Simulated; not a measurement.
# Pr4Ta4Te4, PBEsol +U: a self-consistent calculation at fixed positions

Program: an electronic-structure code (development build), plane waves with its own PAW datasets. The cell is a known structure type with other elements put in, at an estimated volume. It was generated, and needn't be a real material.

## Input

Lengths are in Å, energies in eV and positions fractional. Keys for the starting density, mixing and convergence are left out.

```yaml
crystal:
  lattice:
    - [7.566584, 0.0, 0.0]
    - [0.0, 4.033945, 0.0]
    - [0.0, 0.0, 9.925267]
  atoms:
    - { symbol: Pr, position: [0.22492, 0.25, 0.34263] }
    - { symbol: Pr, position: [0.27508, 0.75, 0.84263] }
    - { symbol: Pr, position: [0.72492, 0.25, 0.15737] }
    - { symbol: Pr, position: [0.77508, 0.75, 0.65737] }
    - { symbol: Ta, position: [0.09161, 0.25, 0.03882] }
    - { symbol: Ta, position: [0.40839, 0.75, 0.53882] }
    - { symbol: Ta, position: [0.59161, 0.25, 0.46118] }
    - { symbol: Ta, position: [0.90839, 0.75, 0.96118] }
    - { symbol: Te, position: [0.0901, 0.25, 0.6496] }
    - { symbol: Te, position: [0.4099, 0.75, 0.1496] }
    - { symbol: Te, position: [0.5901, 0.25, 0.8504] }
    - { symbol: Te, position: [0.9099, 0.75, 0.3504] }
kpoints:
  mp_grid: { grid: [3, 5, 2], shift: [0.5, 0.0, 0.0] }
magnetization:
  spin_polarized: false
scf:
  occupations: { method: gaussian, width: 0.1754 }
hamiltonian:
  pseudopotentials: { kind: paw }
  xc: pbesol
  hubbard:
    projectors: all-electron-ortho-atomic
    sites: [{ species: Pr, l: f, u_eff: 4.06 }]
basis:
  ecutwfc: 420
```

## Result

- Free energy: -94188.4898 eV per cell, -7849.0408 eV per atom (its zero depends on the PAW datasets)
- Energy extrapolated to zero smearing: -94188.3844 eV per cell
- Valence electrons: 168
- k-points at the start of the run: 12
- Spin: not polarised

Electrons near each atom are the smooth valence density's integral over a sphere (radii in Å: Pr 1.40, Ta 1.40, Te 1.40). The spheres may overlap, only waves up to 11 Å⁻¹ are summed, and the values aren't ionic charges.

| Atom | Electrons |
|---|---|
| Pr 1 | 10.58 |
| Pr 2 | 10.58 |
| Pr 3 | 10.58 |
| Pr 4 | 10.58 |
| Ta 5 | 11.40 |
| Ta 6 | 11.40 |
| Ta 7 | 11.40 |
| Ta 8 | 11.40 |
| Te 9 | 14.22 |
| Te 10 | 14.22 |
| Te 11 | 14.22 |
| Te 12 | 14.22 |

Eigenvalues of the Hubbard occupation matrices (for one spin):

- Pr 1 4f: 0.01 0.01 0.02 0.02 0.02 0.04 0.97
- Pr 2 4f: 0.01 0.01 0.02 0.02 0.02 0.04 0.97
- Pr 3 4f: 0.01 0.01 0.02 0.02 0.02 0.04 0.97
- Pr 4 4f: 0.01 0.01 0.02 0.02 0.02 0.04 0.97

Long-wave Fourier components of the smooth valence density, as its integral over the cell times exp(-iG·r), in electrons:

| h k l | d, Å | Re | Im |
|---|---|---|---|
| 1 0 1 | 6.017 | 4.44 | 0.00 |
| 1 0 -1 | 6.017 | 4.44 | 0.00 |
| 0 0 2 | 4.963 | 4.95 | 0.00 |
| 1 0 2 | 4.150 | -3.75 | 0.00 |
| 1 0 -2 | 4.150 | 3.75 | 0.00 |
| 2 0 0 | 3.783 | 4.91 | 0.00 |
| 0 1 1 | 3.737 | 3.68 | 0.00 |
| 0 1 -1 | 3.737 | -3.68 | 0.00 |
| 2 0 1 | 3.535 | 17.6 | 0.00 |
| 2 0 -1 | 3.535 | -17.6 | 0.00 |
| 1 1 1 | 3.351 | 11.6 | 0.00 |
| 1 1 -1 | 3.351 | 11.6 | 0.00 |
| 1 -1 1 | 3.351 | -11.6 | 0.00 |
| 1 -1 -1 | 3.351 | -11.6 | 0.00 |

This state isn't known to be the ground state.
